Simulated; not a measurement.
# P2Cs2H4O8, PBEsol: a self-consistent calculation at fixed positions

Program: an electronic-structure code (development build), plane waves with its own PAW datasets. The cell is a known structure type with other elements put in, at an estimated volume. It was generated, and needn't be a real material.

## Input

Lengths are in Å, energies in eV and positions fractional. Keys for the starting density, mixing and convergence are left out.

```yaml
crystal:
  lattice:
    - [6.214646, 0.0, 4.591503]
    - [0.0, 6.251913, 0.0]
    - [-1.594435, 0.0, 4.591503]
  atoms:
    - { symbol: P, position: [0.2458, 0.75, 0.2883] }
    - { symbol: P, position: [0.7542, 0.25, 0.7117] }
    - { symbol: Cs, position: [0.2619, 0.25, 0.7904] }
    - { symbol: Cs, position: [0.7381, 0.75, 0.2096] }
    - { symbol: H, position: [0.413101, 0.75, 0.791759] }
    - { symbol: H, position: [0.586899, 0.25, 0.208241] }
    - { symbol: O, position: [0.3998, 0.75, 0.9987] }
    - { symbol: O, position: [0.6002, 0.25, 0.0013] }
    - { symbol: O, position: [0.3355, 0.75, 0.5204] }
    - { symbol: O, position: [0.6645, 0.25, 0.4796] }
    - { symbol: H, position: [0.0, 0.5, 0.5] }
    - { symbol: H, position: [0.0, 0.0, 0.5] }
    - { symbol: O, position: [0.1303, 0.55, 0.2878] }
    - { symbol: O, position: [0.8697, 0.05, 0.7122] }
    - { symbol: O, position: [0.8697, 0.45, 0.7122] }
    - { symbol: O, position: [0.1303, 0.95, 0.2878] }
kpoints:
  mp_grid: { grid: [3, 3, 4], shift: [0.5, 0.5, 0.5] }
magnetization:
  spin_polarized: false
scf:
  occupations: { method: fermi_dirac, width: 0.0519 }
  lower_state_search: "off"
hamiltonian:
  pseudopotentials: { kind: paw }
  xc: pbesol
basis:
  ecutwfc: 420
```

## Result

- Free energy: -17210.2683 eV per cell, -1075.6418 eV per atom (its zero depends on the PAW datasets)
- Energy extrapolated to zero smearing: -17210.2683 eV per cell
- Valence electrons: 80
- k-points at the start of the run: 12
- Spin: not polarised

Electrons near each atom are the smooth valence density's integral over a sphere (radii in Å: P 1.39, Cs 1.40, H 0.66, O 0.95). The spheres may overlap, only waves up to 11 Å⁻¹ are summed, and the values aren't ionic charges.

| Atom | Electrons |
|---|---|
| P 1 | 10.02 |
| P 2 | 10.02 |
| Cs 3 | 6.70 |
| Cs 4 | 6.70 |
| H 5 | 1.00 |
| H 6 | 1.00 |
| O 7 | 6.05 |
| O 8 | 6.05 |
| O 9 | 5.92 |
| O 10 | 5.92 |
| H 11 | 0.73 |
| H 12 | 0.73 |
| O 13 | 5.93 |
| O 14 | 5.93 |
| O 15 | 5.93 |
| O 16 | 5.93 |

Long-wave Fourier components of the smooth valence density, as its integral over the cell times exp(-iG·r), in electrons:

| h k l | d, Å | Re | Im |
|---|---|---|---|
| 1 0 0 | 7.377 | -0.07 | 0.00 |
| 1 1 0 | 4.769 | 16.2 | 0.00 |
| 1 -1 0 | 4.769 | -16.2 | 0.00 |
| 0 0 1 | 4.640 | -4.71 | 0.00 |
| 1 0 1 | 4.591 | -17.1 | 0.00 |
| 0 1 1 | 3.726 | 16.3 | 0.00 |
| 0 1 -1 | 3.726 | -16.3 | 0.00 |
| 1 1 1 | 3.701 | -1.56 | 0.00 |
| 1 -1 1 | 3.701 | 1.56 | 0.00 |
| 2 0 0 | 3.688 | -14.2 | 0.00 |
| 1 0 -1 | 3.488 | 0.99 | 0.00 |
| 2 0 1 | 3.426 | -16.2 | 0.00 |
| 2 1 0 | 3.177 | -11.1 | 0.00 |
| 2 -1 0 | 3.177 | 11.1 | 0.00 |

This state isn't known to be the ground state.
